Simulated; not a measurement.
# BiNO2, a composed functional: a self-consistent calculation at fixed positions

Program: an electronic-structure code (development build), plane waves with its own PAW datasets. The cell is a known structure type with other elements put in, then strained and with its atoms displaced. It was generated, and needn't be a real material.

## Input

Lengths are in Å, energies in eV and positions fractional. Keys for the starting density, mixing and convergence are left out.

```yaml
crystal:
  lattice:
    - [2.216325, 2.396412, -0.026347]
    - [2.117748, -2.308502, -0.024099]
    - [-1.269164, -0.024281, -6.210549]
  atoms:
    - { symbol: Bi, position: [0.960158, 0.990052, 0.988179] }
    - { symbol: "N", position: [0.008138, 0.994691, 0.500151] }
    - { symbol: O, position: [0.233848, 0.842027, 0.590429] }
    - { symbol: O, position: [0.834898, 0.234397, 0.591965] }
kpoints:
  mp_grid: { grid: [4, 4, 2], shift: [0, 0, 0] }
magnetization:
  spin_polarized: false
scf:
  occupations: { method: fermi_dirac }
hamiltonian:
  pseudopotentials: { kind: paw }
  xc:
    exchange: pbe
    correlation: pbe
    exx: { coeff: 0.437, omega: 0.276 }
basis:
  ecutwfc: 420
```

## Result

The hybrid ran on the mesh above. Its free energy and density were then corrected to a 6×6×3 mesh, by adding the change that a PBE run showed between the two meshes.

- Free energy: -13912.7857 eV per cell, -3478.1964 eV per atom (its zero depends on the PAW datasets)
- Valence electrons: 32
- k-points at the start of the run: 20
- Spin: not polarised

Electrons near each atom are the smooth valence density's integral over a sphere (radii in Å: Bi 1.40, N 1.02, O 0.95). The spheres may overlap, only waves up to 11 Å⁻¹ are summed, and the values aren't ionic charges.

| Atom | Electrons |
|---|---|
| Bi 1 | 12.66 |
| N 2 | 7.46 |
| O 3 | 6.54 |
| O 4 | 6.35 |

Long-wave Fourier components of the smooth valence density, as its integral over the cell times exp(-iG·r), in electrons:

| h k l | d, Å | Re | Im |
|---|---|---|---|
| 0 0 1 | 6.225 | -1.35 | 6.98 |
| 1 0 0 | 3.220 | 14.1 | 1.31 |
| 0 0 2 | 3.112 | 15.1 | -6.89 |
| 0 1 0 | 3.093 | 14.0 | -0.11 |
| 1 0 -1 | 3.043 | 2.13 | 0.62 |
| 0 1 -1 | 2.935 | 1.82 | -1.08 |
| 1 0 1 | 2.707 | 2.03 | 4.08 |
| 0 1 1 | 2.630 | 2.18 | 2.63 |
| 1 0 -2 | 2.417 | 9.75 | 2.18 |
| 0 1 -2 | 2.362 | 9.71 | 1.42 |
| 1 -1 0 | 2.351 | 2.21 | 0.72 |
| 1 -1 1 | 2.200 | 7.35 | -1.44 |
| 1 -1 -1 | 2.199 | 7.42 | 3.99 |
| 1 1 -1 | 2.140 | -4.15 | 0.42 |

This state isn't known to be the ground state.
